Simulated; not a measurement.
# Ba4Te4Zn2, a composed functional: a self-consistent calculation at fixed positions

Program: an electronic-structure code (development build), plane waves with its own PAW datasets. The cell is a known structure type with other elements put in, at an estimated volume. It was generated, and needn't be a real material.

## Input

Lengths are in Å, energies in eV and positions fractional. Keys for the starting density, mixing and convergence are left out.

```yaml
crystal:
  lattice:
    - [0.0, 0.0, 7.188382]
    - [7.298691, -3.714106, 3.594191]
    - [7.298691, 3.714106, -3.594191]
  atoms:
    - { symbol: Ba, position: [0.29777, 0.06494, 0.66048] }
    - { symbol: Ba, position: [0.70223, 0.93506, 0.33952] }
    - { symbol: Ba, position: [0.20223, 0.66048, 0.06494] }
    - { symbol: Ba, position: [0.79777, 0.33952, 0.93506] }
    - { symbol: Te, position: [0.29336, 0.81765, 0.40437] }
    - { symbol: Te, position: [0.70664, 0.18235, 0.59563] }
    - { symbol: Te, position: [0.20664, 0.40437, 0.81765] }
    - { symbol: Te, position: [0.79336, 0.59563, 0.18235] }
    - { symbol: Zn, position: [0.25, 0.5, 0.5] }
    - { symbol: Zn, position: [0.75, 0.5, 0.5] }
kpoints:
  mp_grid: { grid: [4, 3, 3], shift: [0.5, 0.5, 0.5] }
magnetization:
  spin_polarized: false
scf:
  occupations: { method: fermi_dirac, width: 0.0647 }
  lower_state_search: "off"
hamiltonian:
  pseudopotentials: { kind: paw }
  xc: { exchange: r2scan, correlation: pbe }
basis:
  ecutwfc: 500
```

## Result

- Free energy: -58495.3054 eV per cell, -5849.5305 eV per atom (its zero depends on the PAW datasets)
- Energy extrapolated to zero smearing: -58495.2698 eV per cell
- Valence electrons: 128
- k-points at the start of the run: 12
- Spin: not polarised

Electrons near each atom are the smooth valence density's integral over a sphere (radii in Å: Ba 1.40, Te 1.40, Zn 1.40). The spheres may overlap, only waves up to 11 Å⁻¹ are summed, and the values aren't ionic charges.

| Atom | Electrons |
|---|---|
| Ba 1 | 7.33 |
| Ba 2 | 7.33 |
| Ba 3 | 7.33 |
| Ba 4 | 7.33 |
| Te 5 | 14.12 |
| Te 6 | 14.12 |
| Te 7 | 14.12 |
| Te 8 | 14.12 |
| Zn 9 | 11.16 |
| Zn 10 | 11.16 |

Long-wave Fourier components of the smooth valence density, as its integral over the cell times exp(-iG·r), in electrons:

| h k l | d, Å | Re | Im |
|---|---|---|---|
| 0 1 1 | 7.299 | 27.5 | 0.00 |
| 0 0 1 | 6.620 | -27.8 | 0.00 |
| 0 1 0 | 6.620 | -27.8 | 0.00 |
| 1 0 -2 | 4.216 | -25.1 | 0.00 |
| 1 1 1 | 4.216 | -25.1 | 0.00 |
| 1 2 0 | 4.216 | 25.1 | 0.00 |
| 1 -1 -1 | 4.216 | 25.1 | 0.00 |
| 0 1 2 | 4.070 | -18.3 | 0.00 |
| 0 2 1 | 4.070 | -18.3 | 0.00 |
| 0 1 -1 | 3.714 | -34.9 | 0.00 |
| 0 2 2 | 3.649 | -40.1 | 0.00 |
| 2 1 -1 | 3.594 | 42.9 | 0.00 |
| 0 0 2 | 3.310 | 13.6 | 0.00 |
| 0 2 0 | 3.310 | 13.6 | 0.00 |

This state isn't known to be the ground state.
